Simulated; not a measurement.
# LiRhF6, r2SCAN: a self-consistent calculation at fixed positions

Program: an electronic-structure code (development build), plane waves with its own PAW datasets. The cell is strained, with displaced atoms. It was generated, and needn't be a real material.

## Input

Lengths are in Å, energies in eV and positions fractional. Keys for the starting density, mixing and convergence are left out.

```yaml
crystal:
  lattice:
    - [2.468345, 4.291524, -0.004192]
    - [-2.418416, 4.262697, -0.002814]
    - [-0.017883, -2.855049, 4.401768]
  atoms:
    - { symbol: Li, position: [0.456955, 0.51453, 0.480752] }
    - { symbol: Rh, position: [0.011376, 0.994151, 0.012875] }
    - { symbol: F, position: [0.28108, 0.868662, 0.768125] }
    - { symbol: F, position: [0.633913, 0.230648, 0.770595] }
    - { symbol: F, position: [0.870846, 0.644486, 0.762226] }
    - { symbol: F, position: [0.751271, 0.120561, 0.247061] }
    - { symbol: F, position: [0.367979, 0.781596, 0.239259] }
    - { symbol: F, position: [0.094487, 0.39207, 0.277852] }
kpoints:
  mp_grid: { grid: [5, 5, 4], shift: [0.0, 0.0, 0.0] }
magnetization:
  spin_polarized: false
scf:
  occupations: { method: tetrahedron }
  lower_state_search: "off"
hamiltonian:
  pseudopotentials: { kind: paw }
  xc: r2scan
basis:
  ecutwfc: 500
```

## Result

- Free energy: -11476.4555 eV per cell, -1434.5569 eV per atom (its zero depends on the PAW datasets)
- Valence electrons: 62
- k-points at the start of the run: 51
- Spin: not polarised

Electrons near each atom are the smooth valence density's integral over a sphere (radii in Å: Li 1.40, Rh 1.40, F 0.96). The spheres may overlap, only waves up to 11 Å⁻¹ are summed, and the values aren't ionic charges.

| Atom | Electrons |
|---|---|
| Li 1 | 3.93 |
| Rh 2 | 17.70 |
| F 3 | 6.69 |
| F 4 | 6.72 |
| F 5 | 6.72 |
| F 6 | 6.71 |
| F 7 | 6.82 |
| F 8 | 6.72 |

Long-wave Fourier components of the smooth valence density, as the integral over the cell of the density times exp(-iG·r), in electrons:

| h k l | d, Å | Re | Im |
|---|---|---|---|
| 0 0 1 | 4.399 | 12.2 | -1.26 |
| 1 1 -1 | 4.071 | 13.4 | 0.63 |
| 1 0 0 | 4.056 | 10.4 | -0.27 |
| 0 1 0 | 4.021 | 12.3 | 1.81 |
| 1 1 0 | 3.586 | 16.7 | -0.81 |
| 1 0 -1 | 3.584 | 16.6 | 2.97 |
| 0 1 -1 | 3.557 | 19.8 | 1.82 |
| 1 1 -2 | 2.615 | 8.28 | 3.16 |
| 1 0 1 | 2.608 | 5.55 | -1.79 |
| 0 1 1 | 2.599 | 7.51 | 0.70 |
| 2 1 -1 | 2.475 | -2.20 | -0.06 |
| 1 2 -1 | 2.450 | -1.47 | 0.82 |
| 1 -1 0 | 2.443 | -5.92 | 0.27 |
| 1 0 -2 | 2.246 | 6.06 | -1.50 |

This state isn't known to be the ground state.
